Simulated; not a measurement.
# O6IrSb2, r2SCAN: a self-consistent calculation at fixed positions

Program: an electronic-structure code (development build), plane waves with its own PAW datasets. The cell is a known structure type with other elements put in, then strained and with its atoms displaced. It was generated, and needn't be a real material.

## Input

Lengths are in Å, energies in eV and positions fractional. Keys for the starting density, mixing and convergence are left out.

```yaml
crystal:
  lattice:
    - [2.552164, 4.499774, -0.009483]
    - [-2.592016, 4.522782, 0.01185]
    - [-0.02165, 0.001387, 5.24453]
  atoms:
    - { symbol: O, position: [0.353529, 0.649073, 0.308169] }
    - { symbol: O, position: [0.03406, 0.386196, 0.297478] }
    - { symbol: O, position: [0.629602, 0.002767, 0.333201] }
    - { symbol: O, position: [0.0358, 0.632995, 0.713802] }
    - { symbol: O, position: [0.627744, 0.370247, 0.697486] }
    - { symbol: O, position: [0.373053, 0.014022, 0.67891] }
    - { symbol: Ir, position: [0.014453, 0.983851, 0.981023] }
    - { symbol: Sb, position: [0.338613, 0.320942, 0.529953] }
    - { symbol: Sb, position: [0.663767, 0.632357, 0.496879] }
kpoints:
  mp_grid: { grid: [4, 4, 4], shift: [0.5, 0.5, 0.0] }
magnetization:
  spin_polarized: false
scf:
  occupations: { method: methfessel_paxton, width: 0.1493 }
  lower_state_search: "off"
hamiltonian:
  pseudopotentials: { kind: paw }
  xc: r2scan
basis:
  ecutwfc: 500
```

## Result

- Free energy: -28346.6625 eV per cell, -3149.6292 eV per atom (its zero depends on the PAW datasets)
- Energy extrapolated to zero smearing: -28346.6596 eV per cell
- Valence electrons: 83
- k-points at the start of the run: 32
- Spin: not polarised

Electrons near each atom are the smooth valence density's integral over a sphere (radii in Å: O 0.95, Ir 1.40, Sb 1.40). The spheres may overlap, only waves up to 11 Å⁻¹ are summed, and the values aren't ionic charges.

| Atom | Electrons |
|---|---|
| O 1 | 5.81 |
| O 2 | 5.81 |
| O 3 | 5.80 |
| O 4 | 5.78 |
| O 5 | 5.95 |
| O 6 | 5.98 |
| Ir 7 | 15.20 |
| Sb 8 | 15.23 |
| Sb 9 | 14.23 |

Long-wave Fourier components of the smooth valence density, as its integral over the cell times exp(-iG·r), in electrons:

| h k l | d, Å | Re | Im |
|---|---|---|---|
| 0 0 1 | 5.244 | -21.6 | 3.92 |
| 1 1 0 | 4.511 | -0.48 | 1.48 |
| 0 1 0 | 4.486 | -3.04 | -0.14 |
| 1 0 0 | 4.452 | -2.58 | -3.81 |
| 0 1 1 | 3.421 | 23.1 | 3.30 |
| 1 1 1 | 3.421 | 18.2 | 2.39 |
| 1 1 -1 | 3.419 | 22.5 | -1.10 |
| 1 0 -1 | 3.405 | 22.2 | -0.61 |
| 0 1 -1 | 3.396 | 18.2 | 1.91 |
| 1 0 1 | 3.382 | 24.5 | -0.69 |
| 0 0 2 | 2.622 | 5.85 | 0.59 |
| 1 2 0 | 2.606 | 12.1 | 6.21 |
| 2 1 0 | 2.586 | 13.1 | 3.83 |
| 1 -1 0 | 2.572 | 11.0 | -3.47 |

This state isn't known to be the ground state.
